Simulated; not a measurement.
# Yb2Co4RuSr2H6, r2SCAN: a self-consistent calculation at fixed positions

Program: an electronic-structure code (development build), plane waves with its own PAW datasets. The cell is a stack of two films. It was generated, and needn't be a real material.

## Input

Lengths are in Å, energies in eV and positions fractional. Keys for the starting density, mixing and convergence are left out.

```yaml
crystal:
  lattice:
    - [5.241986, -0.108691, 0.093988]
    - [2.715122, -4.515135, 0.200961]
    - [0.163889, -0.31001, 9.091002]
  atoms:
    - { symbol: Yb, position: [0.640932, 0.485403, 0.332921] }
    - { symbol: Yb, position: [0.656966, 0.43315, 0.005795] }
    - { symbol: Co, position: [0.151413, 0.980558, 0.182538] }
    - { symbol: Co, position: [0.348956, 0.139458, 0.409158] }
    - { symbol: Co, position: [0.639051, 0.035372, 0.156524] }
    - { symbol: Co, position: [0.161296, 0.518817, 0.187356] }
    - { symbol: Ru, position: [0.846427, 0.150644, 0.701148] }
    - { symbol: Sr, position: [0.196764, 0.473423, 0.844851] }
    - { symbol: Sr, position: [0.55321, 0.819449, 0.602048] }
    - { symbol: H, position: [0.725539, 0.468513, 0.854213] }
    - { symbol: H, position: [0.025815, 0.337171, 0.60628] }
    - { symbol: H, position: [0.023646, 0.878843, 0.622359] }
    - { symbol: H, position: [0.723631, 0.001933, 0.845809] }
    - { symbol: H, position: [0.126721, 0.008787, 0.837941] }
    - { symbol: H, position: [0.549696, 0.341479, 0.616877] }
kpoints:
  mp_grid: { grid: [4, 4, 2], shift: [0.5, 0.0, 0.5] }
magnetization:
  spin_polarized: false
scf:
  occupations: { method: fermi_dirac, width: 0.064 }
  lower_state_search: standard
hamiltonian:
  pseudopotentials: { kind: paw }
  xc: r2scan
total_charge: 1
basis:
  ecutwfc: 500
```

## Result

- Free energy: -61238.7833 eV per cell, -4082.5856 eV per atom (its zero depends on the PAW datasets)
- Energy extrapolated to zero smearing: -61238.6500 eV per cell
- Valence electrons: 157
- k-points at the start of the run: 16
- Spin: not polarised

Electrons near each atom are the smooth valence density's integral over a sphere (radii in Å: Yb 1.40, Co 1.39, Ru 1.40, Sr 1.40, H 0.66). The spheres may overlap, only waves up to 11 Å⁻¹ are summed, and the values aren't ionic charges.

| Atom | Electrons |
|---|---|
| Yb 1 | 22.04 |
| Yb 2 | 22.57 |
| Co 3 | 16.41 |
| Co 4 | 16.58 |
| Co 5 | 16.49 |
| Co 6 | 16.50 |
| Ru 7 | 15.77 |
| Sr 8 | 8.09 |
| Sr 9 | 8.34 |
| H 10 | 0.92 |
| H 11 | 0.65 |
| H 12 | 0.83 |
| H 13 | 0.66 |
| H 14 | 0.66 |
| H 15 | 0.78 |

Long-wave Fourier components of the smooth valence density, as its integral over the cell times exp(-iG·r), in electrons:

| h k l | d, Å | Re | Im |
|---|---|---|---|
| 0 0 1 | 9.071 | 12.5 | -41.7 |
| 1 1 0 | 4.594 | 19.3 | -9.08 |
| 0 0 2 | 4.535 | -21.7 | -13.8 |
| 0 1 0 | 4.450 | -9.43 | -27.2 |
| 1 0 0 | 4.436 | -20.7 | 13.9 |
| 1 1 1 | 4.209 | 16.0 | 16.7 |
| 0 1 1 | 4.106 | -14.5 | 4.78 |
| 1 1 -1 | 3.996 | 18.9 | 5.60 |
| 1 0 -1 | 3.993 | 19.2 | -6.24 |
| 1 0 1 | 3.977 | -5.37 | 21.5 |
| 0 1 -1 | 3.893 | -14.6 | -4.02 |
| 1 1 2 | 3.337 | 10.6 | -17.6 |
| 0 1 2 | 3.289 | -1.48 | -30.7 |
| 1 0 -2 | 3.179 | -22.9 | 25.2 |

This state isn't known to be the ground state.
